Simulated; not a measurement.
# Ba4Si4Zn4, PBE: a self-consistent calculation at fixed positions

Program: an electronic-structure code (development build), plane waves with its own PAW datasets. The cell is a slab in vacuum. It was generated, and needn't be a real material.

## Input

Lengths are in Å, energies in eV and positions fractional. Keys for the starting density, mixing and convergence are left out.

```yaml
crystal:
  lattice:
    - [9.895425, 0.0, 0.0]
    - [0.038945, -4.414281, 0.0]
    - [0.0, 0.0, 15.353903]
  atoms:
    - { symbol: Ba, position: [0.000764, 0.251705, 0.12347] }
    - { symbol: Ba, position: [0.99601, 0.765784, 0.377761] }
    - { symbol: Ba, position: [0.502083, 0.266084, 0.123306] }
    - { symbol: Ba, position: [0.496067, 0.76422, 0.374836] }
    - { symbol: Si, position: [0.249118, 0.757274, 0.211287] }
    - { symbol: Si, position: [0.251836, 0.272517, 0.461616] }
    - { symbol: Si, position: [0.748914, 0.758812, 0.039069] }
    - { symbol: Si, position: [0.745179, 0.26309, 0.293063] }
    - { symbol: Zn, position: [0.751008, 0.764303, 0.210102] }
    - { symbol: Zn, position: [0.743324, 0.266781, 0.458278] }
    - { symbol: Zn, position: [0.247585, 0.761888, 0.04752] }
    - { symbol: Zn, position: [0.243918, 0.255928, 0.292345] }
kpoints:
  mp_grid: { grid: [2, 4, 1], shift: [0.0, 0.0, 0.0] }
magnetization:
  spin_polarized: false
scf:
  occupations: { method: fermi_dirac }
  lower_state_search: "off"
hamiltonian:
  pseudopotentials: { kind: paw }
  xc: pbe
basis:
  ecutwfc: 420
```

## Result

- Free energy: -39615.9671 eV per cell, -3301.3306 eV per atom (its zero depends on the PAW datasets)
- Energy extrapolated to zero smearing: -39615.8121 eV per cell
- Valence electrons: 104
- k-points at the start of the run: 6
- Spin: not polarised

Electrons near each atom are the smooth valence density's integral over a sphere (radii in Å: Ba 1.40, Si 1.40, Zn 1.40). The spheres may overlap, only waves up to 11 Å⁻¹ are summed, and the values aren't ionic charges.

| Atom | Electrons |
|---|---|
| Ba 1 | 7.34 |
| Ba 2 | 7.34 |
| Ba 3 | 7.35 |
| Ba 4 | 7.35 |
| Si 5 | 3.19 |
| Si 6 | 2.84 |
| Si 7 | 2.83 |
| Si 8 | 3.18 |
| Zn 9 | 11.25 |
| Zn 10 | 11.01 |
| Zn 11 | 11.03 |
| Zn 12 | 11.27 |

Long-wave Fourier components of the smooth valence density, as its integral over the cell times exp(-iG·r), in electrons:

| h k l | d, Å | Re | Im |
|---|---|---|---|
| 0 0 1 | 15.354 | -0.37 | -65.1 |
| 1 0 0 | 9.895 | 0.04 | 0.08 |
| 1 0 1 | 8.317 | 0.17 | -11.0 |
| 1 0 -1 | 8.317 | 0.78 | -10.6 |
| 0 0 2 | 7.677 | -0.16 | -0.26 |
| 1 0 2 | 6.066 | -1.24 | 0.10 |
| 1 0 -2 | 6.066 | 0.42 | 0.53 |
| 0 0 3 | 5.118 | -0.30 | -19.2 |
| 2 0 0 | 4.947 | -26.4 | -1.61 |
| 2 0 1 | 4.709 | -0.53 | 14.4 |
| 2 0 -1 | 4.709 | 1.13 | -14.1 |
| 1 0 3 | 4.546 | -0.54 | -20.3 |
| 1 0 -3 | 4.546 | 1.18 | -20.9 |
| 0 1 0 | 4.414 | 0.37 | 0.01 |

This state isn't known to be the ground state.
